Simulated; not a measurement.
# Nd, B3LYP5: a self-consistent calculation at fixed positions

Program: an electronic-structure code (development build), plane waves with its own PAW datasets. The system is an isolated atom, molecule or cluster in a periodic box.

## Input

Lengths are in Å, energies in eV and positions fractional. Keys for the starting density, mixing and convergence are left out.

```yaml
crystal:
  lattice:
    - [9.122103, 0.0, 0.0]
    - [0.0, 9.122103, 0.0]
    - [0.0, 0.0, 9.122103]
  atoms:
    - { symbol: Nd, position: [0.5, 0.5, 0.5], spin: 3.0 }
kpoints:
  mp_grid: { grid: [1, 1, 1], shift: [0, 0, 0] }
magnetization:
  spin_polarized: true
scf:
  occupations: { method: gaussian, width: 0.1717 }
hamiltonian:
  pseudopotentials: { kind: paw }
  xc: b3lyp5
basis:
  ecutwfc: 420
total_charge: 1
```

## Result

- Free energy: -7334.0249 eV per cell, -7334.0249 eV per atom (its zero depends on the PAW datasets)
- Energy extrapolated to zero smearing: -7334.0249 eV per cell
- Valence electrons: 13
- k-points at the start of the run: 1
- Spin: collinear
- Total spin moment of the cell: about 3.0 μB

Electrons near each atom are the smooth valence density's integral over a sphere (radii in Å: Nd 1.40). The spheres may overlap, only waves up to 11 Å⁻¹ are summed, and the values aren't ionic charges. The spin moments are the program's own, from other spheres that don't overlap.

| Atom | Electrons | Spin moment, μB |
|---|---|---|
| Nd 1 | 11.45 | 3.02 |

Long-wave Fourier components of the smooth valence density, as its integral over the cell times exp(-iG·r), in electrons:

| h k l | d, Å | Re | Im |
|---|---|---|---|
| 0 0 1 | 9.122 | -11.9 | 0.00 |
| 0 1 0 | 9.122 | -11.9 | 0.00 |
| 1 0 0 | 9.122 | -11.9 | 0.00 |
| 0 1 1 | 6.450 | 11.0 | 0.00 |
| 0 1 -1 | 6.450 | 11.0 | 0.00 |
| 1 0 1 | 6.450 | 11.0 | 0.00 |
| 1 0 -1 | 6.450 | 11.0 | 0.00 |
| 1 1 0 | 6.450 | 11.0 | 0.00 |
| 1 -1 0 | 6.450 | 11.0 | 0.00 |
| 1 1 1 | 5.267 | -10.3 | 0.00 |
| 1 1 -1 | 5.267 | -10.3 | 0.00 |
| 1 -1 1 | 5.267 | -10.3 | 0.00 |
| 1 -1 -1 | 5.267 | -10.3 | 0.00 |
| 0 0 2 | 4.561 | 9.58 | 0.00 |

A later search on this cell and these settings reached a state 314 meV per atom lower, so the state above isn't the ground state.
